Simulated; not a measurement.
# CoGe2, BLYP: a self-consistent calculation at fixed positions

Program: an electronic-structure code (development build), plane waves with its own PAW datasets. The cell is a known structure type with other elements put in, at an estimated volume. It was generated, and needn't be a real material.

## Input

Lengths are in Å, energies in eV and positions fractional. Keys for the starting density, mixing and convergence are left out.

```yaml
crystal:
  lattice:
    - [0.0, 2.75749, 2.75749]
    - [2.75749, 0.0, 2.75749]
    - [2.75749, 2.75749, 0.0]
  atoms:
    - { symbol: Co, position: [0.0, 0.0, 0.0] }
    - { symbol: Ge, position: [0.25, 0.25, 0.25] }
    - { symbol: Ge, position: [0.75, 0.75, 0.75] }
kpoints:
  mp_grid: { grid: [6, 6, 6], shift: [0.0, 0.0, 0.0] }
magnetization:
  spin_polarized: false
scf:
  occupations: { method: fermi_dirac }
  lower_state_search: "off"
hamiltonian:
  pseudopotentials: { kind: paw }
  xc: blyp
basis:
  ecutwfc: 420
```

## Result

- Free energy: -13744.2693 eV per cell, -4581.4231 eV per atom (its zero depends on the PAW datasets)
- Energy extrapolated to zero smearing: -13744.2485 eV per cell
- Valence electrons: 45
- k-points at the start of the run: 16
- Spin: not polarised

Electrons near each atom are the smooth valence density's integral over a sphere (radii in Å: Co 1.39, Ge 1.40). The spheres may overlap, only waves up to 11 Å⁻¹ are summed, and the values aren't ionic charges.

| Atom | Electrons |
|---|---|
| Co 1 | 17.38 |
| Ge 2 | 13.26 |
| Ge 3 | 13.26 |

Long-wave Fourier components of the smooth valence density, as the integral over the cell of the density times exp(-iG·r), in electrons:

| h k l | d, Å | Re | Im |
|---|---|---|---|
| 0 0 1 | 3.184 | 13.1 | 0.00 |
| 0 1 0 | 3.184 | 13.1 | 0.00 |
| 1 0 0 | 3.184 | 13.1 | 0.00 |
| 1 1 1 | 3.184 | 13.1 | 0.00 |
| 0 1 1 | 2.757 | -6.31 | 0.00 |
| 1 0 1 | 2.757 | -6.31 | 0.00 |
| 1 1 0 | 2.757 | -6.31 | 0.00 |
| 0 1 -1 | 1.950 | 23.6 | 0.00 |
| 1 0 -1 | 1.950 | 23.6 | 0.00 |
| 1 1 2 | 1.950 | 23.6 | 0.00 |
| 1 2 1 | 1.950 | 23.6 | 0.00 |
| 1 -1 0 | 1.950 | 23.6 | 0.00 |
| 2 1 1 | 1.950 | 23.6 | 0.00 |
| 0 1 2 | 1.663 | 7.92 | 0.00 |

This state isn't known to be the ground state. Spin polarisation was switched off, and a magnetic state may lie much lower.
